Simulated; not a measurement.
# O4F4In3, r2SCAN: a self-consistent calculation at fixed positions

Program: an electronic-structure code (development build), plane waves with its own PAW datasets. The cell is a crystal's, with a point defect. It was generated, and needn't be a real material.

## Input

Lengths are in Å, energies in eV and positions fractional. Keys for the starting density, mixing and convergence are left out.

```yaml
crystal:
  lattice:
    - [-4.274085, -0.002846, 3.601148]
    - [4.267626, -0.001182, 3.59348]
    - [-0.002216, 5.201117, 3.5944]
  atoms:
    - { symbol: O, position: [0.724788, 0.985543, 0.530253] }
    - { symbol: O, position: [0.032627, 0.276218, 0.96134] }
    - { symbol: O, position: [0.268807, 0.003424, 0.473071] }
    - { symbol: O, position: [0.006976, 0.740215, 0.021122] }
    - { symbol: F, position: [0.531284, 0.498693, 0.990027] }
    - { symbol: F, position: [0.994614, 0.501496, 0.497211] }
    - { symbol: F, position: [0.502381, 0.518791, 0.48351] }
    - { symbol: F, position: [0.494353, 0.005643, 0.995416] }
    - { symbol: In, position: [0.076558, 0.905628, 0.260471] }
    - { symbol: In, position: [0.315497, 0.661401, 0.752612] }
    - { symbol: In, position: [0.90733, 0.058468, 0.76597] }
kpoints:
  mp_grid: { grid: [4, 4, 4], shift: [0.0, 0.5, 0.0] }
magnetization:
  spin_polarized: false
scf:
  occupations: { method: fermi_dirac }
  lower_state_search: "off"
hamiltonian:
  pseudopotentials: { kind: paw }
  xc: r2scan
total_charge: 1
basis:
  ecutwfc: 500
```

## Result

- Free energy: -22344.6222 eV per cell, -2031.3293 eV per atom (its zero depends on the PAW datasets)
- Energy extrapolated to zero smearing: -22344.3643 eV per cell
- Valence electrons: 90
- k-points at the start of the run: 32
- Spin: not polarised

Electrons near each atom are the smooth valence density's integral over a sphere (radii in Å: O 0.95, F 0.96, In 1.40). The spheres may overlap, only waves up to 11 Å⁻¹ are summed, and the values aren't ionic charges.

| Atom | Electrons |
|---|---|
| O 1 | 5.40 |
| O 2 | 5.47 |
| O 3 | 5.41 |
| O 4 | 5.46 |
| F 5 | 6.51 |
| F 6 | 6.69 |
| F 7 | 6.54 |
| F 8 | 6.69 |
| In 9 | 11.34 |
| In 10 | 11.44 |
| In 11 | 11.22 |

Long-wave Fourier components of the smooth valence density, as its integral over the cell times exp(-iG·r), in electrons:

| h k l | d, Å | Re | Im |
|---|---|---|---|
| 0 0 1 | 5.203 | 0.51 | 10.6 |
| 1 0 0 | 4.870 | 9.47 | -8.24 |
| 1 0 1 | 4.866 | -3.32 | -3.83 |
| 0 1 0 | 4.862 | 8.84 | 11.3 |
| 0 1 1 | 4.860 | 4.01 | -5.59 |
| 1 -1 0 | 4.271 | 3.19 | 5.73 |
| 1 1 1 | 3.597 | -1.64 | 7.86 |
| 1 -1 -1 | 3.302 | 23.8 | 3.15 |
| 1 -1 1 | 3.300 | -22.7 | -4.61 |
| 1 1 0 | 2.961 | 18.5 | 1.80 |
| 1 1 2 | 2.957 | -19.2 | -1.44 |
| 1 0 -1 | 2.937 | 1.05 | 3.04 |
| 0 1 -1 | 2.934 | -0.47 | 1.16 |
| 1 0 2 | 2.934 | -10.0 | 7.26 |

This state isn't known to be the ground state.
